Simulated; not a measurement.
# RuHgCl6Cs2, r2SCAN: a self-consistent calculation at fixed positions

Program: an electronic-structure code (development build), plane waves with its own PAW datasets. The cell is a known structure type with other elements put in, at an estimated volume. It was generated, and needn't be a real material.

## Input

Lengths are in Å, energies in eV and positions fractional. Keys for the starting density, mixing and convergence are left out.

```yaml
crystal:
  lattice:
    - [0.0, 7.446302, 0.0]
    - [7.446302, 0.0, 0.0]
    - [3.723151, 3.723151, -5.447463]
  atoms:
    - { symbol: Ru, position: [0.0, 0.0, 0.0] }
    - { symbol: Hg, position: [0.5, 0.5, 0.0] }
    - { symbol: Cl, position: [0.288, 0.288, 0.424] }
    - { symbol: Cl, position: [0.712, 0.712, 0.576] }
    - { symbol: Cs, position: [0.75, 0.25, 0.5] }
    - { symbol: Cs, position: [0.25, 0.75, 0.5] }
    - { symbol: Cl, position: [0.218, 0.218, 0.0] }
    - { symbol: Cl, position: [0.218, 0.782, 0.0] }
    - { symbol: Cl, position: [0.782, 0.782, 0.0] }
    - { symbol: Cl, position: [0.782, 0.218, 0.0] }
kpoints:
  mp_grid: { grid: [3, 3, 4], shift: [0.0, 0.0, 0.5] }
magnetization:
  spin_polarized: false
scf:
  occupations: { method: fermi_dirac }
  lower_state_search: "off"
hamiltonian:
  pseudopotentials: { kind: paw }
  xc: r2scan
basis:
  ecutwfc: 500
```

## Result

- Free energy: -37603.6279 eV per cell, -3760.3628 eV per atom (its zero depends on the PAW datasets)
- Energy extrapolated to zero smearing: -37603.4297 eV per cell
- Valence electrons: 96
- k-points at the start of the run: 12
- Spin: not polarised

Electrons near each atom are the smooth valence density's integral over a sphere (radii in Å: Ru 1.40, Hg 1.40, Cl 1.28, Cs 1.40). The spheres may overlap, only waves up to 11 Å⁻¹ are summed, and the values aren't ionic charges.

| Atom | Electrons |
|---|---|
| Ru 1 | 15.12 |
| Hg 2 | 18.62 |
| Cl 3 | 6.25 |
| Cl 4 | 6.25 |
| Cs 5 | 6.67 |
| Cs 6 | 6.67 |
| Cl 7 | 6.29 |
| Cl 8 | 6.29 |
| Cl 9 | 6.29 |
| Cl 10 | 6.29 |

Long-wave Fourier components of the smooth valence density, as its integral over the cell times exp(-iG·r), in electrons:

| h k l | d, Å | Re | Im |
|---|---|---|---|
| 0 1 0 | 6.148 | -1.63 | 0.00 |
| 0 1 1 | 6.148 | -1.63 | 0.00 |
| 1 0 0 | 6.148 | -1.63 | 0.00 |
| 1 0 1 | 6.148 | -1.63 | 0.00 |
| 0 0 1 | 5.447 | 30.9 | 0.00 |
| 1 1 1 | 5.265 | 30.2 | 0.00 |
| 1 -1 0 | 5.265 | 30.2 | 0.00 |
| 1 1 0 | 3.786 | 27.2 | 0.00 |
| 1 -1 1 | 3.786 | 27.2 | 0.00 |
| 1 -1 -1 | 3.786 | 27.2 | 0.00 |
| 1 1 2 | 3.786 | 27.2 | 0.00 |
| 0 2 1 | 3.723 | 26.5 | 0.00 |
| 2 0 1 | 3.723 | 26.5 | 0.00 |
| 0 1 2 | 3.264 | 5.33 | 0.00 |

This state isn't known to be the ground state.
